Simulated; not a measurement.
# Cl24Bi8, a composed functional: a self-consistent calculation at fixed positions

Program: an electronic-structure code (development build), plane waves with its own PAW datasets. The cell is a slab in vacuum. It was generated, and needn't be a real material.

## Input

Lengths are in Å, energies in eV and positions fractional. Keys for the starting density, mixing and convergence are left out.

```yaml
crystal:
  lattice:
    - [9.460095, 0.0, 0.0]
    - [-0.003108, -7.916657, 0.0]
    - [0.0, 0.0, 28.61971311]
  atoms:
    - { symbol: Cl, position: [0.748142, 0.066192, 0.30006736] }
    - { symbol: Cl, position: [0.739024, 0.077186, 0.52055859] }
    - { symbol: Cl, position: [0.749184, 0.54621, 0.47519466] }
    - { symbol: Cl, position: [0.747051, 0.547203, 0.70300192] }
    - { symbol: Cl, position: [0.254076, 0.436188, 0.40830299] }
    - { symbol: Cl, position: [0.261801, 0.45435, 0.63059367] }
    - { symbol: Cl, position: [0.241898, 0.93372, 0.36249142] }
    - { symbol: Cl, position: [0.242533, 0.944149, 0.59419602] }
    - { symbol: Cl, position: [0.935921, 0.184968, 0.40583353] }
    - { symbol: Cl, position: [0.922929, 0.150906, 0.63373608] }
    - { symbol: Cl, position: [0.942422, 0.675779, 0.36354036] }
    - { symbol: Cl, position: [0.952943, 0.6573, 0.58670566] }
    - { symbol: Cl, position: [0.425599, 0.312368, 0.29730317] }
    - { symbol: Cl, position: [0.434697, 0.330272, 0.51641673] }
    - { symbol: Cl, position: [0.445839, 0.837868, 0.47215789] }
    - { symbol: Cl, position: [0.433191, 0.827574, 0.69833854] }
    - { symbol: Bi, position: [0.740231, 0.950831, 0.43489005] }
    - { symbol: Bi, position: [0.746455, 0.96039, 0.66531967] }
    - { symbol: Bi, position: [0.747828, 0.468475, 0.3351302] }
    - { symbol: Bi, position: [0.745962, 0.444047, 0.55929052] }
    - { symbol: Bi, position: [0.244025, 0.548431, 0.32405422] }
    - { symbol: Bi, position: [0.24102, 0.556365, 0.55065223] }
    - { symbol: Bi, position: [0.260949, 0.037913, 0.44585301] }
    - { symbol: Bi, position: [0.254294, 0.034831, 0.6765131] }
    - { symbol: Cl, position: [0.550281, 0.183752, 0.40818775] }
    - { symbol: Cl, position: [0.56528, 0.183429, 0.63580516] }
    - { symbol: Cl, position: [0.55884, 0.69476, 0.36443344] }
    - { symbol: Cl, position: [0.562599, 0.660098, 0.59036737] }
    - { symbol: Cl, position: [0.06813, 0.315711, 0.29699809] }
    - { symbol: Cl, position: [0.060286, 0.317355, 0.52268012] }
    - { symbol: Cl, position: [0.071509, 0.845717, 0.47083415] }
    - { symbol: Cl, position: [0.041447, 0.811511, 0.69686706] }
kpoints:
  mp_grid: { grid: [2, 3, 1], shift: [0.0, 0.0, 0.0] }
magnetization:
  spin_polarized: false
scf:
  occupations: { method: methfessel_paxton, width: 0.0258 }
  lower_state_search: "off"
hamiltonian:
  pseudopotentials: { kind: paw }
  xc: { exchange: r2scan, correlation: pbesol }
efield:
  axis: 3
  dipole_correction: true
basis:
  ecutwfc: 500
```

## Result

- Free energy: -125512.8780 eV per cell, -3922.2774 eV per atom (its zero depends on the PAW datasets)
- Energy extrapolated to zero smearing: -125512.8780 eV per cell
- Valence electrons: 288
- k-points at the start of the run: 4
- Spin: not polarised

Electrons near each atom are the smooth valence density's integral over a sphere (radii in Å: Cl 1.28, Bi 1.40). The spheres may overlap, only waves up to 11 Å⁻¹ are summed, and the values aren't ionic charges.

| Atom | Electrons |
|---|---|
| Cl 1 | 6.12 |
| Cl 2 | 6.19 |
| Cl 3 | 6.20 |
| Cl 4 | 6.12 |
| Cl 5 | 6.19 |
| Cl 6 | 6.24 |
| Cl 7 | 6.22 |
| Cl 8 | 6.22 |
| Cl 9 | 6.14 |
| Cl 10 | 6.23 |
| Cl 11 | 6.18 |
| Cl 12 | 6.19 |
| Cl 13 | 6.15 |
| Cl 14 | 6.18 |
| Cl 15 | 6.25 |
| Cl 16 | 6.23 |
| Bi 17 | 12.37 |
| Bi 18 | 12.43 |
| Bi 19 | 12.32 |
| Bi 20 | 12.44 |
| Bi 21 | 12.47 |
| Bi 22 | 12.47 |
| Bi 23 | 12.58 |
| Bi 24 | 12.56 |
| Cl 25 | 6.17 |
| Cl 26 | 6.18 |
| Cl 27 | 6.16 |
| Cl 28 | 6.19 |
| Cl 29 | 6.16 |
| Cl 30 | 6.18 |
| Cl 31 | 6.25 |
| Cl 32 | 6.14 |

Long-wave Fourier components of the smooth valence density, as its integral over the cell times exp(-iG·r), in electrons:

| h k l | d, Å | Re | Im |
|---|---|---|---|
| 0 0 1 | 28.620 | -200 | -2.36 |
| 0 0 2 | 14.310 | 29.3 | 2.80 |
| 0 0 3 | 9.540 | 63.3 | -2.01 |
| 1 0 0 | 9.460 | -2.26 | -0.45 |
| 1 0 1 | 8.982 | 0.03 | -0.02 |
| 1 0 -1 | 8.982 | 4.03 | 0.55 |
| 0 1 0 | 7.917 | 0.87 | -0.15 |
| 1 0 2 | 7.891 | -0.52 | -1.00 |
| 1 0 -2 | 7.891 | -2.40 | 0.61 |
| 0 1 1 | 7.630 | -15.6 | 24.4 |
| 0 1 -1 | 7.630 | 15.2 | -23.4 |
| 0 0 4 | 7.155 | -32.2 | 1.57 |
| 0 1 2 | 6.927 | 3.00 | -9.24 |
| 0 1 -2 | 6.927 | -6.17 | 5.48 |

This state isn't known to be the ground state.
